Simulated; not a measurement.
# Pb2O6Rb4, r2SCAN: a self-consistent calculation at fixed positions

Program: an electronic-structure code (development build), plane waves with its own PAW datasets. The cell is a slab in vacuum. It was generated, and needn't be a real material.

## Input

Lengths are in Å, energies in eV and positions fractional. Keys for the starting density, mixing and convergence are left out.

```yaml
crystal:
  lattice:
    - [6.622284, 0.0, 0.0]
    - [2.41622, -6.211303, 0.0]
    - [0.0, 0.0, 21.6097834]
  atoms:
    - { symbol: Pb, position: [0.904351, 0.103206, 0.53455038] }
    - { symbol: Pb, position: [0.090682, 0.916147, 0.39493738] }
    - { symbol: O, position: [0.138281, 0.136912, 0.60275773] }
    - { symbol: O, position: [0.858298, 0.869985, 0.45939756] }
    - { symbol: O, position: [0.87008, 0.871121, 0.60665964] }
    - { symbol: O, position: [0.112458, 0.142566, 0.4586418] }
    - { symbol: O, position: [0.606472, 0.384088, 0.54434277] }
    - { symbol: O, position: [0.40494, 0.607526, 0.41301064] }
    - { symbol: Rb, position: [0.20572, 0.46174, 0.53104259] }
    - { symbol: Rb, position: [0.818352, 0.511599, 0.39334036] }
    - { symbol: Rb, position: [0.525334, 0.791966, 0.53493766] }
    - { symbol: Rb, position: [0.470272, 0.209196, 0.39426967] }
kpoints:
  mp_grid: { grid: [3, 3, 1], shift: [0.5, 0.0, 0.0] }
magnetization:
  spin_polarized: false
scf:
  occupations: { method: fermi_dirac, width: 0.1209 }
  lower_state_search: "off"
hamiltonian:
  pseudopotentials: { kind: paw }
  xc: r2scan
efield:
  axis: 3
  dipole_correction: true
  amplitude: -0.155
basis:
  ecutwfc: 500
```

## Result

- Free energy: -40358.9534 eV per cell, -3363.2461 eV per atom (its zero depends on the PAW datasets)
- Energy extrapolated to zero smearing: -40358.6911 eV per cell
- Valence electrons: 100
- k-points at the start of the run: 5
- Spin: not polarised

Electrons near each atom are the smooth valence density's integral over a sphere (radii in Å: Pb 1.40, O 0.95, Rb 1.40). The spheres may overlap, only waves up to 11 Å⁻¹ are summed, and the values aren't ionic charges.

| Atom | Electrons |
|---|---|
| Pb 1 | 11.98 |
| Pb 2 | 12.12 |
| O 3 | 5.37 |
| O 4 | 5.58 |
| O 5 | 5.33 |
| O 6 | 5.66 |
| O 7 | 5.50 |
| O 8 | 5.51 |
| Rb 9 | 7.49 |
| Rb 10 | 7.49 |
| Rb 11 | 7.48 |
| Rb 12 | 7.49 |

Long-wave Fourier components of the smooth valence density, as its integral over the cell times exp(-iG·r), in electrons:

| h k l | d, Å | Re | Im |
|---|---|---|---|
| 0 0 1 | 21.610 | -87.4 | -9.69 |
| 0 0 2 | 10.805 | 55.4 | 13.2 |
| 0 0 3 | 7.203 | -18.0 | -8.09 |
| 0 1 0 | 6.211 | 15.4 | -2.89 |
| 1 0 0 | 6.172 | 16.5 | 0.44 |
| 0 1 1 | 5.970 | -9.98 | 5.26 |
| 0 1 -1 | 5.970 | -16.1 | 1.04 |
| 1 0 1 | 5.934 | -17.6 | 0.29 |
| 1 0 -1 | 5.934 | -10.5 | -2.18 |
| 1 1 0 | 5.483 | 19.3 | -1.22 |
| 0 0 4 | 5.402 | -10.4 | -2.78 |
| 0 1 2 | 5.385 | 1.78 | -6.66 |
| 0 1 -2 | 5.385 | 12.8 | -0.88 |
| 1 0 2 | 5.359 | 13.9 | 0.68 |

This state isn't known to be the ground state.
